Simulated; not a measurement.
# Cu4Br3I, a composed functional: a self-consistent calculation at fixed positions

Program: an electronic-structure code (development build), plane waves with its own PAW datasets. The cell is a crystal's, with a point defect. It was generated, and needn't be a real material.

## Input

Lengths are in Å, energies in eV and positions fractional. Keys for the starting density, mixing and convergence are left out.

```yaml
crystal:
  lattice:
    - [5.94862, 3.227322, 0.062859]
    - [-2.123959, 3.47169, -0.044363]
    - [0.087944, -0.033257, 6.7614]
  atoms:
    - { symbol: Cu, position: [0.160879, 0.485921, 0.004958] }
    - { symbol: Cu, position: [0.647023, 0.02085, 0.99784] }
    - { symbol: Cu, position: [0.325134, 0.967169, 0.48875] }
    - { symbol: Cu, position: [0.793667, 0.478429, 0.509384] }
    - { symbol: Br, position: [0.142323, 0.507098, 0.388968] }
    - { symbol: Br, position: [0.682447, 0.053655, 0.384236] }
    - { symbol: Br, position: [0.317951, 0.988206, 0.908597] }
    - { symbol: I, position: [0.822108, 0.467341, 0.885734] }
kpoints:
  mp_grid: { grid: [3, 5, 3], shift: [0.0, 0.5, 0.5] }
magnetization:
  spin_polarized: false
scf:
  occupations: { method: fermi_dirac }
  lower_state_search: "off"
hamiltonian:
  pseudopotentials: { kind: paw }
  xc: { exchange: { pbe: 0.64, b88: 0.36 }, correlation: lda }
basis:
  ecutwfc: 420
```

## Result

- Free energy: -42704.3139 eV per cell, -5338.0392 eV per atom (its zero depends on the PAW datasets)
- Energy extrapolated to zero smearing: -42704.3139 eV per cell
- Valence electrons: 114
- k-points at the start of the run: 23
- Spin: not polarised

Electrons near each atom are the smooth valence density's integral over a sphere (radii in Å: Cu 1.40, Br 1.40, I 1.40). The spheres may overlap, only waves up to 11 Å⁻¹ are summed, and the values aren't ionic charges.

| Atom | Electrons |
|---|---|
| Cu 1 | 18.63 |
| Cu 2 | 18.79 |
| Cu 3 | 18.35 |
| Cu 4 | 18.90 |
| Br 5 | 6.26 |
| Br 6 | 6.53 |
| Br 7 | 6.25 |
| I 8 | 15.41 |

Long-wave Fourier components of the smooth valence density, as its integral over the cell times exp(-iG·r), in electrons:

| h k l | d, Å | Re | Im |
|---|---|---|---|
| 0 0 1 | 6.759 | 7.49 | 4.92 |
| 1 0 0 | 6.758 | 0.88 | 9.39 |
| 1 0 1 | 4.821 | -3.94 | 5.51 |
| 1 0 -1 | 4.738 | 11.5 | 0.40 |
| 0 1 0 | 4.064 | -8.46 | -5.92 |
| 1 -1 0 | 3.565 | -48.1 | -8.34 |
| 0 1 -1 | 3.515 | -6.04 | 1.39 |
| 0 1 1 | 3.451 | -3.95 | -11.8 |
| 1 1 0 | 3.406 | -29.3 | -12.2 |
| 0 0 2 | 3.380 | 65.0 | 21.0 |
| 2 0 0 | 3.379 | -45.2 | -2.80 |
| 1 -1 1 | 3.190 | 5.44 | 35.2 |
| 1 -1 -1 | 3.118 | -14.9 | 38.9 |
| 1 1 -1 | 3.052 | -23.1 | 40.1 |

This state isn't known to be the ground state.
